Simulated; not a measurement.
# Ta3N3, a composed functional: a self-consistent calculation at fixed positions

Program: an electronic-structure code (development build), plane waves with its own PAW datasets. The cell is strained, with displaced atoms. It was generated, and needn't be a real material.

## Input

Lengths are in Å, energies in eV and positions fractional. Keys for the starting density, mixing and convergence are left out.

```yaml
crystal:
  lattice:
    - [5.107032, -0.131933, -0.127271]
    - [-2.667774, 4.600457, 0.193372]
    - [-0.071302, 0.083928, 2.845191]
  atoms:
    - { symbol: Ta, position: [0.322724, 0.667475, 0.481291] }
    - { symbol: Ta, position: [0.668962, 0.348349, 0.505578] }
    - { symbol: Ta, position: [0.993144, 0.001726, 0.005801] }
    - { symbol: "N", position: [0.402828, 0.991175, 0.999731] }
    - { symbol: "N", position: [0.588757, 0.586451, 0.978588] }
    - { symbol: "N", position: [0.012036, 0.392242, 0.012336] }
kpoints:
  mp_grid: { grid: [3, 3, 4], shift: [0, 0, 0] }
magnetization:
  spin_polarized: false
scf:
  occupations: { method: fermi_dirac }
hamiltonian:
  pseudopotentials: { kind: paw }
  xc: { preset: r2scan0, exx: 0.142 }
basis:
  ecutwfc: 500
```

## Result

The hybrid ran on the mesh above. Its free energy and density were then corrected to a 4×4×6 mesh, by adding the change that an r2SCAN run showed between the two meshes.

- Free energy: -30986.8157 eV per cell, -5164.4693 eV per atom (its zero depends on the PAW datasets)
- Valence electrons: 54
- k-points at the start of the run: 19
- Spin: not polarised

Electrons near each atom are the smooth valence density's integral over a sphere (radii in Å: Ta 1.40, N 1.02). The spheres may overlap, only waves up to 11 Å⁻¹ are summed, and the values aren't ionic charges.

| Atom | Electrons |
|---|---|
| Ta 1 | 11.96 |
| Ta 2 | 11.77 |
| Ta 3 | 11.54 |
| N 4 | 5.23 |
| N 5 | 5.27 |
| N 6 | 5.31 |

Long-wave Fourier components of the smooth valence density, as its integral over the cell times exp(-iG·r), in electrons:

| h k l | d, Å | Re | Im |
|---|---|---|---|
| 1 -1 0 | 4.537 | -2.31 | 0.40 |
| 0 1 0 | 4.525 | -3.32 | 0.18 |
| 1 0 0 | 4.351 | -2.05 | -0.34 |
| 0 0 1 | 2.839 | 3.50 | -0.54 |
| 1 -2 0 | 2.653 | 11.8 | -4.32 |
| 2 -1 0 | 2.549 | 12.5 | 8.09 |
| 1 1 0 | 2.542 | 12.3 | -6.17 |
| 1 -1 -1 | 2.487 | 7.47 | 0.46 |
| 0 1 1 | 2.468 | 8.83 | -0.62 |
| 1 0 -1 | 2.393 | 8.11 | 0.51 |
| 1 0 1 | 2.363 | 6.22 | -0.60 |
| 0 1 -1 | 2.346 | 7.46 | -0.32 |
| 1 -1 1 | 2.334 | 8.13 | 1.61 |
| 2 -2 0 | 2.269 | 3.91 | -0.54 |

This state isn't known to be the ground state.
